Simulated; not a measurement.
# Y6FeAs2, PBEsol with spin-orbit coupling: a self-consistent calculation at fixed positions

Program: an electronic-structure code (development build), plane waves with its own PAW datasets. The cell is a known structure type with other elements put in, then strained and with its atoms displaced. It was generated, and needn't be a real material.

## Input

Lengths are in Å, energies in eV and positions fractional. Keys for the starting density, mixing and convergence are left out.

```yaml
crystal:
  lattice:
    - [7.960854, 0.127057, 0.019756]
    - [-3.870392, 6.905237, -0.12325]
    - [0.010154, -0.067285, 4.15024]
  atoms:
    - { symbol: "Y", position: [0.228443, 0.000179, 0.015352] }
    - { symbol: "Y", position: [0.765657, 0.772867, 0.010825] }
    - { symbol: "Y", position: [0.008011, 0.248016, 0.001385] }
    - { symbol: "Y", position: [0.598934, 0.998098, 0.518426] }
    - { symbol: "Y", position: [0.410652, 0.409528, 0.498891] }
    - { symbol: "Y", position: [0.001091, 0.594992, 0.495452] }
    - { symbol: Fe, position: [0.999666, 0.993078, 0.498168] }
    - { symbol: As, position: [0.333636, 0.667441, 0.975366] }
    - { symbol: As, position: [0.671478, 0.33362, 0.002067] }
kpoints:
  mp_grid: { grid: [3, 3, 4], shift: [0.5, 0.0, 0.0] }
magnetization:
  noncollinear: true
  spin_orbit: true
scf:
  occupations: { method: fermi_dirac, width: 0.0208 }
hamiltonian:
  pseudopotentials: { kind: paw_fr }
  xc: pbesol
basis:
  ecutwfc: 420
```

## Result

- Free energy: -36855.6230 eV per cell, -4095.0692 eV per atom (its zero depends on the PAW datasets)
- Energy extrapolated to zero smearing: -36855.6178 eV per cell
- Valence electrons: 112
- k-points at the start of the run: 19
- Spin: spinor wavefunctions, with every site's spin moment under 0.01 μB

Electrons near each atom are the smooth valence density's integral over a sphere (radii in Å: Y 1.40, Fe 1.40, As 1.40). The spheres may overlap, only waves up to 11 Å⁻¹ are summed, and the values aren't ionic charges.

| Atom | Electrons |
|---|---|
| Y 1 | 9.00 |
| Y 2 | 9.00 |
| Y 3 | 8.96 |
| Y 4 | 8.81 |
| Y 5 | 8.80 |
| Y 6 | 8.82 |
| Fe 7 | 15.68 |
| As 8 | 14.06 |
| As 9 | 14.04 |

Long-wave Fourier components of the smooth valence density, as its integral over the cell times exp(-iG·r), in electrons:

| h k l | d, Å | Re | Im |
|---|---|---|---|
| 1 0 0 | 7.006 | 7.00 | 0.22 |
| 0 1 0 | 6.963 | 5.86 | 0.93 |
| 1 -1 0 | 6.816 | 6.14 | 0.31 |
| 0 0 1 | 4.149 | 10.6 | 0.88 |
| 1 1 0 | 4.067 | 22.5 | 2.17 |
| 2 -1 0 | 3.979 | 21.8 | -3.26 |
| 1 -2 0 | 3.955 | 23.4 | -0.21 |
| 0 1 -1 | 3.616 | -11.0 | -0.23 |
| 1 0 -1 | 3.588 | -12.6 | 1.64 |
| 1 -1 1 | 3.577 | -15.2 | -1.19 |
| 1 0 1 | 3.552 | -10.6 | -2.12 |
| 0 1 1 | 3.514 | -13.4 | -1.63 |
| 1 -1 -1 | 3.511 | -9.87 | 2.66 |
| 2 0 0 | 3.503 | 5.66 | -1.01 |

A later search on this cell and these settings reached a state 1.2 meV per atom lower, so the state above isn't the ground state.
